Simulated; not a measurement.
# NaBr6YCs2, PBE: a self-consistent calculation at fixed positions

Program: an electronic-structure code (development build), plane waves with its own PAW datasets. The cell is strained, with displaced atoms. It was generated, and needn't be a real material.

## Input

Lengths are in Å, energies in eV and positions fractional. Keys for the starting density, mixing and convergence are left out.

```yaml
crystal:
  lattice:
    - [0.015155, 5.719306, 5.729128]
    - [5.711301, 0.019849, 5.724434]
    - [5.722276, 5.725586, 0.008875]
  atoms:
    - { symbol: Na, position: [0.490619, 0.514683, 0.489461] }
    - { symbol: Br, position: [0.764552, 0.23888, 0.227178] }
    - { symbol: Br, position: [0.217536, 0.801957, 0.22444] }
    - { symbol: Br, position: [0.264709, 0.754804, 0.720575] }
    - { symbol: Br, position: [0.758199, 0.260118, 0.747753] }
    - { symbol: Br, position: [0.232475, 0.219541, 0.770459] }
    - { symbol: Br, position: [0.736622, 0.766897, 0.244842] }
    - { symbol: "Y", position: [0.993294, 0.995721, 0.00788] }
    - { symbol: Cs, position: [0.248934, 0.274077, 0.231749] }
    - { symbol: Cs, position: [0.721136, 0.754971, 0.762954] }
kpoints:
  mp_grid: { grid: [3, 3, 3], shift: [0.5, 0.5, 0.5] }
magnetization:
  spin_polarized: false
scf:
  occupations: { method: fermi_dirac }
  lower_state_search: "off"
hamiltonian:
  pseudopotentials: { kind: paw }
  xc: pbe
basis:
  ecutwfc: 420
```

## Result

- Free energy: -33393.6981 eV per cell, -3339.3698 eV per atom (its zero depends on the PAW datasets)
- Energy extrapolated to zero smearing: -33393.6981 eV per cell
- Valence electrons: 80
- k-points at the start of the run: 14
- Spin: not polarised

Electrons near each atom are the smooth valence density's integral over a sphere (radii in Å: Na 1.40, Br 1.40, Y 1.40, Cs 1.40). The spheres may overlap, only waves up to 11 Å⁻¹ are summed, and the values aren't ionic charges.

| Atom | Electrons |
|---|---|
| Na 1 | 8.24 |
| Br 2 | 6.15 |
| Br 3 | 6.19 |
| Br 4 | 6.10 |
| Br 5 | 6.11 |
| Br 6 | 6.15 |
| Br 7 | 6.13 |
| Y 8 | 8.93 |
| Cs 9 | 6.67 |
| Cs 10 | 6.67 |

Long-wave Fourier components of the smooth valence density, as its integral over the cell times exp(-iG·r), in electrons:

| h k l | d, Å | Re | Im |
|---|---|---|---|
| 1 1 1 | 6.616 | 3.63 | 0.11 |
| 0 0 1 | 6.602 | 3.72 | -0.85 |
| 1 0 0 | 6.592 | 1.27 | -0.06 |
| 0 1 0 | 6.585 | 3.90 | 0.82 |
| 1 1 0 | 5.722 | 15.2 | -3.43 |
| 1 0 1 | 5.713 | 15.3 | -0.92 |
| 0 1 1 | 5.709 | 15.0 | -2.82 |
| 2 1 1 | 4.048 | 15.0 | 0.07 |
| 1 1 2 | 4.047 | 15.1 | -1.57 |
| 1 2 1 | 4.043 | 14.8 | -4.96 |
| 1 0 -1 | 4.040 | 14.9 | 2.19 |
| 0 1 -1 | 4.038 | 15.2 | -1.27 |
| 1 -1 0 | 4.029 | 15.1 | 2.14 |
| 2 2 1 | 3.454 | -3.16 | 0.00 |

This state isn't known to be the ground state.
